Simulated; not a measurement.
# Os2LuSi2, a composed functional: a self-consistent calculation at fixed positions

Program: an electronic-structure code (development build), plane waves with its own PAW datasets. The cell is a slab in vacuum. It was generated, and needn't be a real material.

## Input

Lengths are in Å, energies in eV and positions fractional. Keys for the starting density, mixing and convergence are left out.

```yaml
crystal:
  lattice:
    - [5.474035, 0.0, 0.0]
    - [1.241698, -3.934, 0.0]
    - [0.0, 0.0, 19.9073084]
  atoms:
    - { symbol: Os, position: [0.747489, 0.142898, 0.57302113] }
    - { symbol: Os, position: [0.634469, 0.682205, 0.4749325] }
    - { symbol: Lu, position: [0.065942, 0.97203, 0.42697887] }
    - { symbol: Si, position: [0.400581, 0.324829, 0.50146418] }
    - { symbol: Si, position: [0.009728, 0.545638, 0.54098953] }
kpoints:
  mp_grid: { grid: [4, 5, 1], shift: [0.0, 0.0, 0.0] }
magnetization:
  spin_polarized: false
scf:
  occupations: { method: fermi_dirac }
  lower_state_search: "off"
hamiltonian:
  pseudopotentials: { kind: paw }
  xc: { exchange: { slater: 0.12, pbe: 0.88 }, correlation: pbe }
efield:
  axis: 3
  dipole_correction: true
  amplitude: 0.288
basis:
  ecutwfc: 420
```

## Result

- Free energy: -38634.4372 eV per cell, -7726.8874 eV per atom (its zero depends on the PAW datasets)
- Energy extrapolated to zero smearing: -38634.3391 eV per cell
- Valence electrons: 65
- k-points at the start of the run: 11
- Spin: not polarised

Electrons near each atom are the smooth valence density's integral over a sphere (radii in Å: Os 1.40, Lu 1.40, Si 1.40). The spheres may overlap, only waves up to 11 Å⁻¹ are summed, and the values aren't ionic charges.

| Atom | Electrons |
|---|---|
| Os 1 | 14.68 |
| Os 2 | 14.87 |
| Lu 3 | 22.70 |
| Si 4 | 4.00 |
| Si 5 | 3.71 |

Long-wave Fourier components of the smooth valence density, as its integral over the cell times exp(-iG·r), in electrons:

| h k l | d, Å | Re | Im |
|---|---|---|---|
| 0 0 1 | 19.907 | -59.5 | -5.42 |
| 0 0 2 | 9.954 | 44.8 | 9.86 |
| 0 0 3 | 6.636 | -25.2 | -12.6 |
| 1 0 0 | 5.220 | 11.0 | 12.6 |
| 1 0 1 | 5.050 | -16.8 | -18.4 |
| 1 0 -1 | 5.050 | -1.31 | -5.30 |
| 0 0 4 | 4.977 | 5.59 | 13.4 |
| 1 0 2 | 4.623 | 17.0 | 21.2 |
| 1 0 -2 | 4.623 | -9.55 | -1.47 |
| 1 0 3 | 4.103 | -11.6 | -20.3 |
| 1 0 -3 | 4.103 | 18.5 | 5.82 |
| 0 0 5 | 3.982 | 9.85 | -12.3 |
| 0 1 0 | 3.934 | 18.7 | 3.82 |
| 0 1 1 | 3.859 | -9.31 | -9.18 |

This state isn't known to be the ground state.
